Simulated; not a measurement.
# O6Cr2, PBE +U with spin-orbit coupling: a self-consistent calculation at fixed positions

Program: an electronic-structure code (development build), plane waves with its own PAW datasets. The cell is strained, with displaced atoms. It was generated, and needn't be a real material.

## Input

Lengths are in Å, energies in eV and positions fractional. Keys for the starting density, mixing and convergence are left out.

```yaml
crystal:
  lattice:
    - [2.41234102, 4.23631453, 0.05648169]
    - [2.44060055, -4.25213022, 0.06827239]
    - [-0.14960591, 0.00791329, -5.69387092]
  atoms:
    - { symbol: O, position: [0.13758827, 0.44346042, 0.75625669] }
    - { symbol: O, position: [0.42431401, 0.13142452, 0.25118452] }
    - { symbol: Cr, position: [0.93911297, 0.13148994, 0.74992404], spin: 3, spin_axis: [-0.02627, 0.00139, -0.99965] }
    - { symbol: Cr, position: [0.11265363, 0.91566945, 0.25330921], spin: 3, spin_axis: [-0.02627, 0.00139, -0.99965] }
    - { symbol: O, position: [0.88563645, 0.8968875, 0.98719767] }
    - { symbol: O, position: [0.8827396, 0.84576878, 0.50029902] }
    - { symbol: O, position: [0.63809412, 0.1875104, 0.75500157] }
    - { symbol: O, position: [0.20936425, 0.63915185, 0.24452147] }
kpoints:
  mp_grid: { grid: [4, 4, 3], shift: [0.0, 0.0, 0.0] }
magnetization:
  noncollinear: true
  spin_orbit: true
scf:
  occupations: { method: cold, width: 0.0137 }
hamiltonian:
  pseudopotentials: { kind: paw_fr }
  xc: pbe
  hubbard:
    projectors: all-electron-ortho-atomic
    sites: [{ species: Cr, l: d, u_eff: 4.11 }]
basis:
  ecutwfc: 420
```

## Result

- Free energy: -10142.3252 eV per cell, -1267.7906 eV per atom (its zero depends on the PAW datasets)
- Energy extrapolated to zero smearing: -10142.3252 eV per cell
- Valence electrons: 64
- k-points at the start of the run: 48
- Spin: spinor wavefunctions, with every site's spin moment under 0.01 μB

Electrons near each atom are the smooth valence density's integral over a sphere (radii in Å: O 0.95, Cr 1.40). The spheres may overlap, only waves up to 11 Å⁻¹ are summed, and the values aren't ionic charges.

| Atom | Electrons |
|---|---|
| O 1 | 6.33 |
| O 2 | 6.28 |
| Cr 3 | 17.54 |
| Cr 4 | 17.47 |
| O 5 | 5.72 |
| O 6 | 5.68 |
| O 7 | 5.62 |
| O 8 | 5.61 |

Eigenvalues of the Hubbard occupation matrices (spin and orbital together):

- Cr 3 3d: 0.40 0.40 0.42 0.42 0.43 0.43 0.45 0.45 0.51 0.51
- Cr 4 3d: 0.40 0.40 0.41 0.41 0.43 0.43 0.46 0.46 0.51 0.51

Long-wave Fourier components of the smooth valence density, as its integral over the cell times exp(-iG·r), in electrons:

| h k l | d, Å | Re | Im |
|---|---|---|---|
| 0 0 1 | 5.688 | 0.28 | 0.45 |
| 1 -1 0 | 4.244 | 4.84 | -0.43 |
| 0 1 0 | 4.221 | 21.1 | -1.31 |
| 1 0 0 | 4.198 | 22.8 | -3.30 |
| 0 1 -1 | 3.468 | -17.7 | 3.01 |
| 1 0 -1 | 3.451 | 17.3 | -5.04 |
| 1 -1 1 | 3.406 | -24.3 | 1.97 |
| 1 -1 -1 | 3.397 | 23.7 | 1.81 |
| 0 1 1 | 3.317 | 18.7 | -5.39 |
| 1 0 1 | 3.309 | -17.0 | 4.71 |
| 0 0 2 | 2.844 | -26.2 | 1.43 |
| 1 -2 0 | 2.451 | 4.43 | -15.3 |
| 2 -1 0 | 2.437 | 7.69 | 13.6 |
| 1 1 0 | 2.424 | 12.3 | 11.9 |

This state isn't known to be the ground state.
